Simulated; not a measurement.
# AsRh2, PBE: a self-consistent calculation at fixed positions

Program: an electronic-structure code (development build), plane waves with its own PAW datasets. The cell is a known structure type with other elements put in, at an estimated volume. It was generated, and needn't be a real material.

## Input

Lengths are in Å, energies in eV and positions fractional. Keys for the starting density, mixing and convergence are left out.

```yaml
crystal:
  lattice:
    - [0.0, 2.824978, 2.824978]
    - [2.824978, 0.0, 2.824978]
    - [2.824978, 2.824978, 0.0]
  atoms:
    - { symbol: As, position: [0.0, 0.0, 0.0] }
    - { symbol: Rh, position: [0.25, 0.25, 0.25] }
    - { symbol: Rh, position: [0.75, 0.75, 0.75] }
kpoints:
  mp_grid: { grid: [6, 6, 6], shift: [0.0, 0.0, 0.0] }
magnetization:
  spin_polarized: false
scf:
  occupations: { method: fermi_dirac }
  lower_state_search: "off"
hamiltonian:
  pseudopotentials: { kind: paw }
  xc: pbe
basis:
  ecutwfc: 420
```

## Result

- Free energy: -17663.2248 eV per cell, -5887.7416 eV per atom (its zero depends on the PAW datasets)
- Energy extrapolated to zero smearing: -17663.2054 eV per cell
- Valence electrons: 49
- k-points at the start of the run: 16
- Spin: not polarised

Electrons near each atom are the smooth valence density's integral over a sphere (radii in Å: As 1.40, Rh 1.40). The spheres may overlap, only waves up to 11 Å⁻¹ are summed, and the values aren't ionic charges.

| Atom | Electrons |
|---|---|
| As 1 | 14.84 |
| Rh 2 | 16.54 |
| Rh 3 | 16.54 |

Long-wave Fourier components of the smooth valence density, as its integral over the cell times exp(-iG·r), in electrons:

| h k l | d, Å | Re | Im |
|---|---|---|---|
| 0 0 1 | 3.262 | 10.5 | 0.00 |
| 0 1 0 | 3.262 | 10.5 | 0.00 |
| 1 0 0 | 3.262 | 10.5 | 0.00 |
| 1 1 1 | 3.262 | 10.5 | 0.00 |
| 0 1 1 | 2.825 | -10.7 | 0.00 |
| 1 0 1 | 2.825 | -10.7 | 0.00 |
| 1 1 0 | 2.825 | -10.7 | 0.00 |
| 0 1 -1 | 1.998 | 20.5 | 0.00 |
| 1 0 -1 | 1.998 | 20.5 | 0.00 |
| 1 1 2 | 1.998 | 20.5 | 0.00 |
| 1 2 1 | 1.998 | 20.5 | 0.00 |
| 1 -1 0 | 1.998 | 20.5 | 0.00 |
| 2 1 1 | 1.998 | 20.5 | 0.00 |
| 1 1 -1 | 1.704 | 5.90 | 0.00 |

This state isn't known to be the ground state.
